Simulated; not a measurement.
# Cu2O2, PBE0: a self-consistent calculation at fixed positions

Program: an electronic-structure code (development build), plane waves with its own PAW datasets. The cell is strained, with displaced atoms. It was generated, and needn't be a real material.

## Input

Lengths are in Å, energies in eV and positions fractional. Keys for the starting density, mixing and convergence are left out.

```yaml
crystal:
  lattice:
    - [2.267865, 1.68864, 0.006931]
    - [2.290178, -1.718673, 0.027851]
    - [0.711781, 0.025516, -5.061256]
  atoms:
    - { symbol: Cu, position: [0.57792, 0.926897, 0.001722], spin: 1.0 }
    - { symbol: Cu, position: [0.040128, 0.458427, 0.517179], spin: -1.0 }
    - { symbol: O, position: [0.468187, 0.500083, 0.74533] }
    - { symbol: O, position: [0.543335, 0.46047, 0.240351] }
kpoints:
  mp_grid: { grid: [7, 7, 4], shift: [0, 0, 0] }
magnetization:
  spin_polarized: true
scf:
  occupations: { method: fermi_dirac, width: 0.0453 }
hamiltonian:
  pseudopotentials: { kind: paw }
  xc: pbe0
basis:
  ecutwfc: 420
```

## Result

- Free energy: -14380.2682 eV per cell, -3595.0670 eV per atom (its zero depends on the PAW datasets)
- Energy extrapolated to zero smearing: -14380.2682 eV per cell
- Valence electrons: 50
- k-points at the start of the run: 99
- Spin: collinear
- Total spin moment of the cell: about 0.0 μB

Electrons near each atom are the smooth valence density's integral over a sphere (radii in Å: Cu 1.40, O 0.95). The spheres may overlap, only waves up to 11 Å⁻¹ are summed, and the values aren't ionic charges. The spin moments are the program's own, from other spheres that don't overlap.

| Atom | Electrons | Spin moment, μB |
|---|---|---|
| Cu 1 | 19.33 | -0.67 |
| Cu 2 | 19.37 | 0.68 |
| O 3 | 5.83 | 0.02 |
| O 4 | 5.82 | -0.02 |

Long-wave Fourier components of the smooth valence density, as its integral over the cell times exp(-iG·r), in electrons:

| h k l | d, Å | Re | Im |
|---|---|---|---|
| 0 0 1 | 5.066 | 0.27 | 1.63 |
| 0 1 0 | 2.740 | -9.26 | 1.55 |
| 1 0 0 | 2.701 | -6.91 | 3.29 |
| 0 0 2 | 2.533 | 18.4 | -3.88 |
| 0 1 1 | 2.484 | 23.8 | 7.53 |
| 1 0 1 | 2.476 | -22.1 | 10.9 |
| 0 1 -1 | 2.342 | 24.0 | 10.4 |
| 1 0 -1 | 2.301 | -25.4 | 7.71 |
| 1 1 0 | 2.259 | -17.8 | 0.88 |
| 1 1 1 | 2.172 | -0.69 | -0.79 |
| 1 1 -1 | 1.969 | 0.67 | 1.57 |
| 1 0 2 | 1.935 | 5.90 | 0.71 |
| 0 1 2 | 1.929 | 4.54 | 5.42 |
| 1 1 2 | 1.809 | -25.9 | 1.80 |

This state isn't known to be the ground state.
